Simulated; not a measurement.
# Si2Br5Rh6, PBE: a self-consistent calculation at fixed positions

Program: an electronic-structure code (development build), plane waves with its own PAW datasets. The cell is a known structure type with other elements put in, then strained and with its atoms displaced. It was generated, and needn't be a real material.

## Input

Lengths are in Å, energies in eV and positions fractional. Keys for the starting density, mixing and convergence are left out.

```yaml
crystal:
  lattice:
    - [3.433569, 5.948924, -0.000878]
    - [-3.436016, 5.950337, 0.000324]
    - [-0.001023, -0.000273, 5.844207]
  atoms:
    - { symbol: Si, position: [0.98577, 0.996777, 0.479633] }
    - { symbol: Br, position: [0.999412, 0.624591, 0.993546] }
    - { symbol: Br, position: [0.591287, 0.390877, 0.022948] }
    - { symbol: Br, position: [0.362378, 0.02657, 0.02461] }
    - { symbol: Si, position: [0.973809, 0.987816, 0.03173] }
    - { symbol: Br, position: [0.343842, 0.354766, 0.547592] }
    - { symbol: Br, position: [0.648095, 0.70153, 0.505587] }
    - { symbol: Rh, position: [0.302871, 0.72798, 0.278647] }
    - { symbol: Rh, position: [0.716051, 0.014011, 0.802653] }
    - { symbol: Rh, position: [0.016428, 0.250048, 0.268513] }
    - { symbol: Rh, position: [0.262766, 0.791754, 0.747276] }
    - { symbol: Rh, position: [0.725382, 0.998609, 0.244598] }
    - { symbol: Rh, position: [0.006601, 0.24054, 0.761956] }
kpoints:
  mp_grid: { grid: [3, 3, 3], shift: [0.0, 0.0, 0.0] }
magnetization:
  spin_polarized: false
scf:
  occupations: { method: fermi_dirac }
  lower_state_search: "off"
hamiltonian:
  pseudopotentials: { kind: paw }
  xc: pbe
basis:
  ecutwfc: 420
```

## Result

- Free energy: -53602.1768 eV per cell, -4123.2444 eV per atom (its zero depends on the PAW datasets)
- Energy extrapolated to zero smearing: -53601.9565 eV per cell
- Valence electrons: 145
- k-points at the start of the run: 14
- Spin: not polarised

Electrons near each atom are the smooth valence density's integral over a sphere (radii in Å: Si 1.40, Br 1.40, Rh 1.40). The spheres may overlap, only waves up to 11 Å⁻¹ are summed, and the values aren't ionic charges.

| Atom | Electrons |
|---|---|
| Si 1 | 4.29 |
| Br 2 | 6.16 |
| Br 3 | 6.16 |
| Br 4 | 6.25 |
| Si 5 | 4.84 |
| Br 6 | 6.00 |
| Br 7 | 6.06 |
| Rh 8 | 16.26 |
| Rh 9 | 16.42 |
| Rh 10 | 16.32 |
| Rh 11 | 16.32 |
| Rh 12 | 16.62 |
| Rh 13 | 16.23 |

Long-wave Fourier components of the smooth valence density, as its integral over the cell times exp(-iG·r), in electrons:

| h k l | d, Å | Re | Im |
|---|---|---|---|
| 0 1 0 | 5.950 | 30.5 | -1.19 |
| 1 1 0 | 5.950 | 21.3 | -5.38 |
| 1 0 0 | 5.948 | 15.0 | -2.42 |
| 0 0 1 | 5.844 | 7.21 | -1.01 |
| 0 1 1 | 4.170 | 8.28 | -0.04 |
| 1 0 -1 | 4.170 | 0.30 | 4.23 |
| 1 1 -1 | 4.169 | -2.48 | 5.99 |
| 1 1 1 | 4.169 | 0.02 | 6.92 |
| 0 1 -1 | 4.169 | 5.01 | -6.91 |
| 1 0 1 | 4.168 | 3.94 | 8.89 |
| 1 2 0 | 3.436 | -14.3 | 35.8 |
| 1 -1 0 | 3.435 | -18.1 | 42.6 |
| 2 1 0 | 3.434 | -31.6 | -44.6 |
| 0 2 0 | 2.975 | -17.2 | -0.23 |

This state isn't known to be the ground state.
